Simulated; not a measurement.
# K8F7, r2SCAN: a self-consistent calculation at fixed positions

Program: an electronic-structure code (development build), plane waves with its own PAW datasets. The cell is a crystal's, with a point defect. It was generated, and needn't be a real material.

## Input

Lengths are in Å, energies in eV and positions fractional. Keys for the starting density, mixing and convergence are left out.

```yaml
crystal:
  lattice:
    - [0.0, 5.36528786, 5.36528786]
    - [5.36528786, 0.0, 5.36528786]
    - [5.36528786, 5.36528786, 0.0]
  atoms:
    - { symbol: K, position: [0.0, 0.0, 0.0] }
    - { symbol: K, position: [0.0, 0.0, 0.5], spin: 0.1667 }
    - { symbol: K, position: [0.0, 0.5, 0.0], spin: 0.1667 }
    - { symbol: K, position: [0.0, 0.5, 0.5], spin: 0.1667 }
    - { symbol: K, position: [0.5, 0.0, 0.0], spin: 0.1667 }
    - { symbol: K, position: [0.5, 0.0, 0.5], spin: 0.1667 }
    - { symbol: K, position: [0.5, 0.5, 0.0], spin: 0.1667 }
    - { symbol: K, position: [0.5, 0.5, 0.5] }
    - { symbol: F, position: [0.25, 0.25, 0.25] }
    - { symbol: F, position: [0.25, 0.25, 0.75] }
    - { symbol: F, position: [0.25, 0.75, 0.25] }
    - { symbol: F, position: [0.25, 0.75, 0.75] }
    - { symbol: F, position: [0.75, 0.25, 0.25] }
    - { symbol: F, position: [0.75, 0.25, 0.75] }
    - { symbol: F, position: [0.75, 0.75, 0.25] }
kpoints:
  mp_grid: { grid: [3, 3, 3], shift: [0.0, 0.0, 0.0] }
magnetization:
  spin_polarized: true
scf:
  occupations: { method: fermi_dirac }
hamiltonian:
  pseudopotentials: { kind: paw }
  xc: r2scan
basis:
  ecutwfc: 500
```

## Result

- Free energy: -18028.0168 eV per cell, -1201.8678 eV per atom (its zero depends on the PAW datasets)
- Energy extrapolated to zero smearing: -18028.0136 eV per cell
- Valence electrons: 121
- k-points at the start of the run: 4
- Spin: collinear
- Total spin moment of the cell: about 1.0 μB

Electrons near each atom are the smooth valence density's integral over a sphere (radii in Å: K 1.40, F 0.96). The spheres may overlap, only waves up to 11 Å⁻¹ are summed, and the values aren't ionic charges. The spin moments are the program's own, from other spheres that don't overlap.

| Atom | Electrons | Spin moment, μB |
|---|---|---|
| K 1 | 7.86 | 0.00 |
| K 2 | 7.86 | 0.02 |
| K 3 | 7.86 | 0.02 |
| K 4 | 7.86 | 0.02 |
| K 5 | 7.86 | 0.02 |
| K 6 | 7.86 | 0.02 |
| K 7 | 7.86 | 0.02 |
| K 8 | 7.86 | 0.00 |
| F 9 | 6.71 | 0.01 |
| F 10 | 6.71 | 0.00 |
| F 11 | 6.71 | 0.00 |
| F 12 | 6.71 | 0.00 |
| F 13 | 6.71 | 0.00 |
| F 14 | 6.71 | 0.00 |
| F 15 | 6.71 | 0.00 |

Long-wave Fourier components of the smooth valence density, as its integral over the cell times exp(-iG·r), in electrons:

| h k l | d, Å | Re | Im |
|---|---|---|---|
| 0 1 0 | 6.195 | 0.00 | -6.67 |
| 1 0 0 | 6.195 | 0.00 | -6.67 |
| 1 1 1 | 6.195 | 0.00 | 6.67 |
| 0 0 1 | 6.195 | 0.00 | -6.67 |
| 0 1 1 | 5.365 | 6.57 | 0.00 |
| 1 0 1 | 5.365 | 6.57 | 0.00 |
| 1 1 0 | 5.365 | 6.57 | 0.00 |
| 1 -1 0 | 3.794 | -6.05 | 0.00 |
| 0 1 -1 | 3.794 | -6.05 | 0.00 |
| 1 0 -1 | 3.794 | -6.05 | 0.00 |
| 1 1 2 | 3.794 | -6.05 | 0.00 |
| 1 2 1 | 3.794 | -6.05 | 0.00 |
| 2 1 1 | 3.794 | -6.05 | 0.00 |
| 0 1 2 | 3.235 | 0.00 | 5.71 |

This state isn't known to be the ground state.
